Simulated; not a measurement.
# Ag2Sb2S4Br2, r2SCAN: a self-consistent calculation at fixed positions

Program: an electronic-structure code (development build), plane waves with its own PAW datasets. The cell is a known structure type with other elements put in, then strained and with its atoms displaced. It was generated, and needn't be a real material.

## Input

Lengths are in Å, energies in eV and positions fractional. Keys for the starting density, mixing and convergence are left out.

```yaml
crystal:
  lattice:
    - [-0.010381, 4.125715, -0.084453]
    - [6.265299, -2.079934, 0.130856]
    - [0.031228, 0.209724, -9.983744]
  atoms:
    - { symbol: Ag, position: [0.014456, 0.980887, 0.523547] }
    - { symbol: Sb, position: [0.26671, 0.526627, 0.818015] }
    - { symbol: Sb, position: [0.767939, 0.403146, 0.145227] }
    - { symbol: S, position: [0.011113, 0.859319, 0.763228] }
    - { symbol: S, position: [0.013067, 0.131834, 0.245941] }
    - { symbol: Br, position: [0.312988, 0.715003, 0.442102] }
    - { symbol: Br, position: [0.598282, 0.237652, 0.581965] }
    - { symbol: S, position: [0.396214, 0.742519, 0.049903] }
    - { symbol: S, position: [0.62297, 0.284229, 0.974633] }
    - { symbol: Ag, position: [0.048991, 0.025196, 0.992336] }
kpoints:
  mp_grid: { grid: [5, 3, 2], shift: [0.0, 0.0, 0.5] }
magnetization:
  spin_polarized: false
scf:
  occupations: { method: fermi_dirac, width: 0.0334 }
  lower_state_search: "off"
hamiltonian:
  pseudopotentials: { kind: paw }
  xc: r2scan
basis:
  ecutwfc: 500
```

## Result

- Free energy: -37412.4453 eV per cell, -3741.2445 eV per atom (its zero depends on the PAW datasets)
- Energy extrapolated to zero smearing: -37412.4262 eV per cell
- Valence electrons: 106
- k-points at the start of the run: 15
- Spin: not polarised

Electrons near each atom are the smooth valence density's integral over a sphere (radii in Å: Ag 1.40, Sb 1.40, S 1.32, Br 1.40). The spheres may overlap, only waves up to 11 Å⁻¹ are summed, and the values aren't ionic charges.

| Atom | Electrons |
|---|---|
| Ag 1 | 17.96 |
| Sb 2 | 12.70 |
| Sb 3 | 13.55 |
| S 4 | 5.13 |
| S 5 | 5.14 |
| Br 6 | 6.03 |
| Br 7 | 6.07 |
| S 8 | 5.13 |
| S 9 | 6.03 |
| Ag 10 | 18.04 |

Long-wave Fourier components of the smooth valence density, as its integral over the cell times exp(-iG·r), in electrons:

| h k l | d, Å | Re | Im |
|---|---|---|---|
| 0 0 1 | 9.977 | 14.2 | 5.16 |
| 0 1 0 | 6.260 | 15.0 | -5.59 |
| 0 1 -1 | 5.329 | -3.20 | -8.58 |
| 0 1 1 | 5.277 | -18.8 | -7.38 |
| 0 0 2 | 4.988 | 26.1 | -7.41 |
| 0 1 -2 | 3.922 | 41.2 | 3.18 |
| 1 -1 0 | 3.922 | 15.9 | -4.18 |
| 1 0 0 | 3.910 | 25.3 | -7.31 |
| 0 1 2 | 3.881 | 21.0 | -2.92 |
| 1 -1 1 | 3.704 | -8.24 | 7.59 |
| 1 0 1 | 3.686 | 13.4 | 1.00 |
| 1 -1 -1 | 3.598 | 3.65 | -6.57 |
| 1 0 -1 | 3.597 | -14.6 | 0.47 |
| 0 0 3 | 3.326 | -14.7 | 0.84 |

This state isn't known to be the ground state.
